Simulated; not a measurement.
# Ce3PbCs, PBE: a self-consistent calculation at fixed positions

Program: an electronic-structure code (development build), plane waves with its own PAW datasets. The cell is a known structure type with other elements put in, at an estimated volume. It was generated, and needn't be a real material.

## Input

Lengths are in Å, energies in eV and positions fractional. Keys for the starting density, mixing and convergence are left out.

```yaml
crystal:
  lattice:
    - [5.873182, 0.0, 0.0]
    - [0.0, 5.873182, 0.0]
    - [0.0, 0.0, 5.873182]
  atoms:
    - { symbol: Ce, position: [0.0, 0.5, 0.5] }
    - { symbol: Ce, position: [0.5, 0.0, 0.5] }
    - { symbol: Ce, position: [0.5, 0.5, 0.0] }
    - { symbol: Pb, position: [0.5, 0.5, 0.5] }
    - { symbol: Cs, position: [0.0, 0.0, 0.0] }
kpoints:
  mp_grid: { grid: [3, 3, 3], shift: [0.0, 0.0, 0.0] }
magnetization:
  spin_polarized: false
scf:
  occupations: { method: fermi_dirac }
  lower_state_search: "off"
hamiltonian:
  pseudopotentials: { kind: paw }
  xc: pbe
basis:
  ecutwfc: 420
```

## Result

- Free energy: -37300.4782 eV per cell, -7460.0956 eV per atom (its zero depends on the PAW datasets)
- Energy extrapolated to zero smearing: -37299.9803 eV per cell
- Valence electrons: 59
- k-points at the start of the run: 4
- Spin: not polarised

Electrons near each atom are the smooth valence density's integral over a sphere (radii in Å: Ce 1.40, Pb 1.40, Cs 1.40). The spheres may overlap, only waves up to 11 Å⁻¹ are summed, and the values aren't ionic charges.

| Atom | Electrons |
|---|---|
| Ce 1 | 9.36 |
| Ce 2 | 9.36 |
| Ce 3 | 9.36 |
| Pb 4 | 12.53 |
| Cs 5 | 6.68 |

Long-wave Fourier components of the smooth valence density, as its integral over the cell times exp(-iG·r), in electrons:

| h k l | d, Å | Re | Im |
|---|---|---|---|
| 0 0 1 | 5.873 | -14.3 | 0.00 |
| 0 1 0 | 5.873 | -14.3 | 0.00 |
| 1 0 0 | 5.873 | -14.3 | 0.00 |
| 0 1 1 | 4.153 | 7.85 | 0.00 |
| 0 1 -1 | 4.153 | 7.85 | 0.00 |
| 1 0 1 | 4.153 | 7.85 | 0.00 |
| 1 0 -1 | 4.153 | 7.85 | 0.00 |
| 1 1 0 | 4.153 | 7.85 | 0.00 |
| 1 -1 0 | 4.153 | 7.85 | 0.00 |
| 1 1 1 | 3.391 | 11.6 | 0.00 |
| 1 1 -1 | 3.391 | 11.6 | 0.00 |
| 1 -1 1 | 3.391 | 11.6 | 0.00 |
| 1 -1 -1 | 3.391 | 11.6 | 0.00 |
| 0 0 2 | 2.937 | 23.5 | 0.00 |

This state isn't known to be the ground state.
